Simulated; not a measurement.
# F12Sn2Cu2, PBE +U: a self-consistent calculation at fixed positions

Program: an electronic-structure code (development build), plane waves with its own PAW datasets. The cell matches entry 8103869 of the Crystallography Open Database, at 0.967 times its volume per atom.

## Input

Lengths are in Å, energies in eV and positions fractional. Keys for the starting density, mixing and convergence are left out.

```yaml
crystal:
  lattice:
    - [3.20214922, 4.52370203, 0.0]
    - [7.6795403, -4.52370203, 0.0]
    - [-0.22878639, -3.03458346, 4.22090118]
  atoms:
    - { symbol: F, position: [0.433, 0.315, 0.871] }
    - { symbol: F, position: [0.933, 0.815, 0.871] }
    - { symbol: F, position: [0.067, 0.185, 0.129] }
    - { symbol: F, position: [0.567, 0.685, 0.129] }
    - { symbol: F, position: [0.3065, 0.4305, 0.266] }
    - { symbol: F, position: [0.8065, 0.9305, 0.266] }
    - { symbol: F, position: [0.1935, 0.0695, 0.734] }
    - { symbol: F, position: [0.6935, 0.5695, 0.734] }
    - { symbol: Sn, position: [0.25, 0.25, 0.5] }
    - { symbol: Sn, position: [0.75, 0.75, 0.5] }
    - { symbol: Cu, position: [0.0, 0.0, 0.0], spin: 1.0 }
    - { symbol: Cu, position: [0.5, 0.5, 0.0], spin: -1.0 }
    - { symbol: F, position: [0.3735, 0.8765, 0.364] }
    - { symbol: F, position: [0.8735, 0.3765, 0.364] }
    - { symbol: F, position: [0.1265, 0.6235, 0.636] }
    - { symbol: F, position: [0.6265, 0.1235, 0.636] }
kpoints:
  mp_grid: { grid: [4, 2, 4], shift: [0.5, 0.0, 0.0] }
magnetization:
  spin_polarized: true
scf:
  occupations: { method: gaussian, width: 0.2309 }
hamiltonian:
  pseudopotentials: { kind: paw }
  xc: pbe
  hubbard:
    projectors: all-electron-ortho-atomic
    sites: [{ species: Cu, l: d, u_eff: 5.32 }]
basis:
  ecutwfc: 420
```

## Result

- Free energy: -34997.2259 eV per cell, -2187.3266 eV per atom (its zero depends on the PAW datasets)
- Energy extrapolated to zero smearing: -34997.2259 eV per cell
- Valence electrons: 150
- k-points at the start of the run: 16
- Spin: collinear
- Total spin moment of the cell: about 0.0 μB

Electrons near each atom are the smooth valence density's integral over a sphere (radii in Å: F 0.96, Sn 1.40, Cu 1.40). The spheres may overlap, only waves up to 11 Å⁻¹ are summed, and the values aren't ionic charges. The spin moments are the program's own, from other spheres that don't overlap.

| Atom | Electrons | Spin moment, μB |
|---|---|---|
| F 1 | 6.77 | -0.04 |
| F 2 | 6.77 | 0.04 |
| F 3 | 6.77 | 0.04 |
| F 4 | 6.77 | -0.04 |
| F 5 | 6.77 | 0.00 |
| F 6 | 6.77 | 0.00 |
| F 7 | 6.77 | 0.00 |
| F 8 | 6.77 | 0.00 |
| Sn 9 | 13.21 | 0.00 |
| Sn 10 | 13.21 | 0.00 |
| Cu 11 | 18.85 | 0.81 |
| Cu 12 | 18.85 | -0.81 |
| F 13 | 6.77 | 0.03 |
| F 14 | 6.77 | -0.03 |
| F 15 | 6.77 | -0.03 |
| F 16 | 6.77 | 0.03 |

Long-wave Fourier components of the smooth valence density, as its integral over the cell times exp(-iG·r), in electrons:

| h k l | d, Å | Re | Im |
|---|---|---|---|
| 1 1 0 | 4.577 | 9.70 | 0.00 |
| 1 -1 -1 | 4.266 | 10.1 | 0.00 |
| 0 0 1 | 4.221 | 10.5 | 0.00 |
| 0 2 0 | 4.163 | 11.8 | 0.00 |
| 1 1 -1 | 3.830 | 61.7 | 0.00 |
| 1 -1 0 | 3.673 | 60.0 | 0.00 |
| 0 2 1 | 3.671 | 59.7 | 0.00 |
| 2 0 -1 | 2.761 | 35.9 | 0.00 |
| 1 3 0 | 2.704 | 30.9 | 0.00 |
| 1 1 1 | 2.677 | 31.9 | 0.00 |
| 1 -1 -2 | 2.599 | 18.0 | 0.00 |
| 0 2 -1 | 2.553 | 10.1 | 0.00 |
| 1 -3 -1 | 2.523 | 11.3 | 0.00 |
| 2 2 -1 | 2.386 | 16.4 | 0.00 |

This state isn't known to be the ground state.
